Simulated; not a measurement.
# Pd3Cm, PBE: a self-consistent calculation at fixed positions

Program: an electronic-structure code (development build), plane waves with its own PAW datasets. The cell is disordered. It was generated, and needn't be a real material.

## Input

Lengths are in Å, energies in eV and positions fractional. Keys for the starting density, mixing and convergence are left out.

```yaml
crystal:
  lattice:
    - [4.59051, -0.448839, -0.596045]
    - [0.078371, 4.284065, 0.17031]
    - [-0.377224, -1.220406, 4.09278]
  atoms:
    - { symbol: Pd, position: [0.921102, 0.553439, 0.114266] }
    - { symbol: Pd, position: [0.80104, 0.072064, 0.566711] }
    - { symbol: Pd, position: [0.467517, 0.498956, 0.384557] }
    - { symbol: Cm, position: [0.380768, 0.899816, 0.949073] }
kpoints:
  mp_grid: { grid: [4, 5, 5], shift: [0.5, 0.5, 0.5] }
magnetization:
  spin_polarized: false
scf:
  occupations: { method: fermi_dirac }
  lower_state_search: "off"
hamiltonian:
  pseudopotentials: { kind: paw }
  xc: pbe
basis:
  ecutwfc: 420
```

## Result

- Free energy: -37109.4220 eV per cell, -9277.3555 eV per atom (its zero depends on the PAW datasets)
- Energy extrapolated to zero smearing: -37109.0526 eV per cell
- Valence electrons: 72
- k-points at the start of the run: 50
- Spin: not polarised

Electrons near each atom are the smooth valence density's integral over a sphere (radii in Å: Pd 1.40, Cm 1.40). The spheres may overlap, only waves up to 11 Å⁻¹ are summed, and the values aren't ionic charges.

| Atom | Electrons |
|---|---|
| Pd 1 | 17.29 |
| Pd 2 | 17.29 |
| Pd 3 | 17.45 |
| Cm 4 | 15.57 |

Long-wave Fourier components of the smooth valence density, as its integral over the cell times exp(-iG·r), in electrons:

| h k l | d, Å | Re | Im |
|---|---|---|---|
| 1 0 0 | 4.532 | -6.47 | 9.03 |
| 0 1 0 | 4.116 | -4.69 | 5.75 |
| 0 0 1 | 4.061 | -1.04 | -8.98 |
| 1 0 -1 | 3.399 | 6.97 | -11.6 |
| 0 1 -1 | 3.380 | -4.68 | -9.34 |
| 1 -1 0 | 3.275 | -8.23 | 4.37 |
| 1 1 0 | 2.861 | 5.91 | -0.35 |
| 1 1 -1 | 2.796 | -24.7 | -21.0 |
| 1 0 1 | 2.751 | 5.46 | -9.38 |
| 1 -1 1 | 2.630 | -26.9 | -22.9 |
| 0 1 1 | 2.567 | 0.66 | 29.8 |
| 1 -1 -1 | 2.475 | -11.0 | -11.6 |
| 2 0 0 | 2.266 | 6.35 | 22.8 |
| 2 0 -1 | 2.183 | 1.48 | 15.0 |

This state isn't known to be the ground state.
